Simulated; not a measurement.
# La6In, PBE: a self-consistent calculation at fixed positions

Program: an electronic-structure code (development build), plane waves with its own PAW datasets. The cell is a crystal's, with a point defect. It was generated, and needn't be a real material.

## Input

Lengths are in Å, energies in eV and positions fractional. Keys for the starting density, mixing and convergence are left out.

```yaml
crystal:
  lattice:
    - [5.275955, 0.071353, -5.21309]
    - [0.027929, 5.151929, -0.043424]
    - [5.320542, -0.015495, 5.257677]
  atoms:
    - { symbol: La, position: [0.277852, 0.524487, 0.75463] }
    - { symbol: La, position: [0.736213, 0.525283, 0.238271] }
    - { symbol: La, position: [0.971174, 0.994803, 0.525384] }
    - { symbol: La, position: [0.541425, 0.995611, 0.050481] }
    - { symbol: La, position: [0.241194, 0.471869, 0.243237] }
    - { symbol: La, position: [0.719721, 0.468315, 0.731959] }
    - { symbol: In, position: [0.966575, 0.010253, 0.992887] }
kpoints:
  mp_grid: { grid: [3, 4, 3], shift: [0.0, 0.5, 0.5] }
magnetization:
  spin_polarized: false
scf:
  occupations: { method: fermi_dirac }
  lower_state_search: "off"
hamiltonian:
  pseudopotentials: { kind: paw }
  xc: pbe
basis:
  ecutwfc: 420
```

## Result

- Free energy: -43097.4611 eV per cell, -6156.7802 eV per atom (its zero depends on the PAW datasets)
- Energy extrapolated to zero smearing: -43097.2593 eV per cell
- Valence electrons: 79
- k-points at the start of the run: 18
- Spin: not polarised

Electrons near each atom are the smooth valence density's integral over a sphere (radii in Å: La 1.40, In 1.40). The spheres may overlap, only waves up to 11 Å⁻¹ are summed, and the values aren't ionic charges.

| Atom | Electrons |
|---|---|
| La 1 | 8.20 |
| La 2 | 8.30 |
| La 3 | 8.22 |
| La 4 | 8.31 |
| La 5 | 8.20 |
| La 6 | 8.27 |
| In 7 | 11.42 |

Long-wave Fourier components of the smooth valence density, as its integral over the cell times exp(-iG·r), in electrons:

| h k l | d, Å | Re | Im |
|---|---|---|---|
| 0 0 1 | 7.479 | 11.8 | -0.89 |
| 1 0 0 | 7.415 | 8.02 | 6.47 |
| 1 0 1 | 5.298 | -3.48 | 3.40 |
| 1 0 -1 | 5.235 | -4.10 | 0.50 |
| 0 1 0 | 5.151 | -3.87 | -0.69 |
| 1 1 0 | 4.270 | 12.1 | 4.15 |
| 0 1 -1 | 4.251 | 8.91 | 0.01 |
| 0 1 1 | 4.234 | 9.42 | -0.92 |
| 1 -1 0 | 4.193 | 11.7 | 5.42 |
| 0 0 2 | 3.740 | -2.87 | -6.29 |
| 1 1 1 | 3.713 | -1.56 | 10.1 |
| 2 0 0 | 3.708 | -2.61 | 1.19 |
| 1 1 -1 | 3.703 | -1.31 | -6.31 |
| 1 -1 1 | 3.673 | -0.77 | 4.57 |

This state isn't known to be the ground state.
